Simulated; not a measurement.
# Au2Sr2Sb2, PBE: a self-consistent calculation at fixed positions

Program: an electronic-structure code (development build), plane waves with its own PAW datasets. The cell matches entry 1510286 of the Crystallography Open Database, at 1.012 times its volume per atom.

## Input

Lengths are in Å, energies in eV and positions fractional. Keys for the starting density, mixing and convergence are left out.

```yaml
crystal:
  lattice:
    - [2.344982, 4.061627, 0.0]
    - [-2.344982, 4.061627, 0.0]
    - [0.0, 0.0, 8.729436]
  atoms:
    - { symbol: Au, position: [0.0, 0.0, 0.0] }
    - { symbol: Au, position: [0.0, 0.0, 0.5] }
    - { symbol: Sr, position: [0.3333, 0.3334, 0.25] }
    - { symbol: Sr, position: [0.6666, 0.6667, 0.75] }
    - { symbol: Sb, position: [0.3333, 0.3334, 0.75] }
    - { symbol: Sb, position: [0.6666, 0.6667, 0.25] }
kpoints:
  mp_grid: { grid: [5, 5, 2], shift: [0.0, 0.0, 0.5] }
magnetization:
  spin_polarized: false
scf:
  occupations: { method: fermi_dirac }
  lower_state_search: "off"
hamiltonian:
  pseudopotentials: { kind: paw }
  xc: pbe
basis:
  ecutwfc: 420
```

## Result

- Free energy: -46354.0928 eV per cell, -7725.6821 eV per atom (its zero depends on the PAW datasets)
- Energy extrapolated to zero smearing: -46354.0393 eV per cell
- Valence electrons: 88
- k-points at the start of the run: 9
- Spin: not polarised

Electrons near each atom are the smooth valence density's integral over a sphere (radii in Å: Au 1.40, Sr 1.40, Sb 1.40). The spheres may overlap, only waves up to 11 Å⁻¹ are summed, and the values aren't ionic charges.

| Atom | Electrons |
|---|---|
| Au 1 | 17.66 |
| Au 2 | 17.66 |
| Sr 3 | 8.34 |
| Sr 4 | 8.34 |
| Sb 5 | 13.27 |
| Sb 6 | 13.27 |

Long-wave Fourier components of the smooth valence density, as its integral over the cell times exp(-iG·r), in electrons:

| h k l | d, Å | Re | Im |
|---|---|---|---|
| 0 0 2 | 4.365 | -6.17 | 0.00 |
| 0 1 0 | 4.062 | 11.8 | 0.01 |
| 1 0 0 | 4.062 | 11.8 | -0.01 |
| 1 1 0 | 4.062 | 11.8 | 0.00 |
| 0 1 1 | 3.683 | 8.03 | 0.00 |
| 0 1 -1 | 3.683 | -8.03 | 0.00 |
| 1 0 1 | 3.683 | 8.03 | 0.00 |
| 1 0 -1 | 3.683 | -8.03 | 0.00 |
| 1 1 1 | 3.683 | -8.03 | 0.00 |
| 1 1 -1 | 3.683 | 8.03 | 0.00 |
| 0 1 2 | 2.973 | 36.7 | 0.00 |
| 0 1 -2 | 2.973 | 36.7 | 0.00 |
| 1 0 2 | 2.973 | 36.7 | 0.00 |
| 1 0 -2 | 2.973 | 36.7 | 0.00 |

This state isn't known to be the ground state.
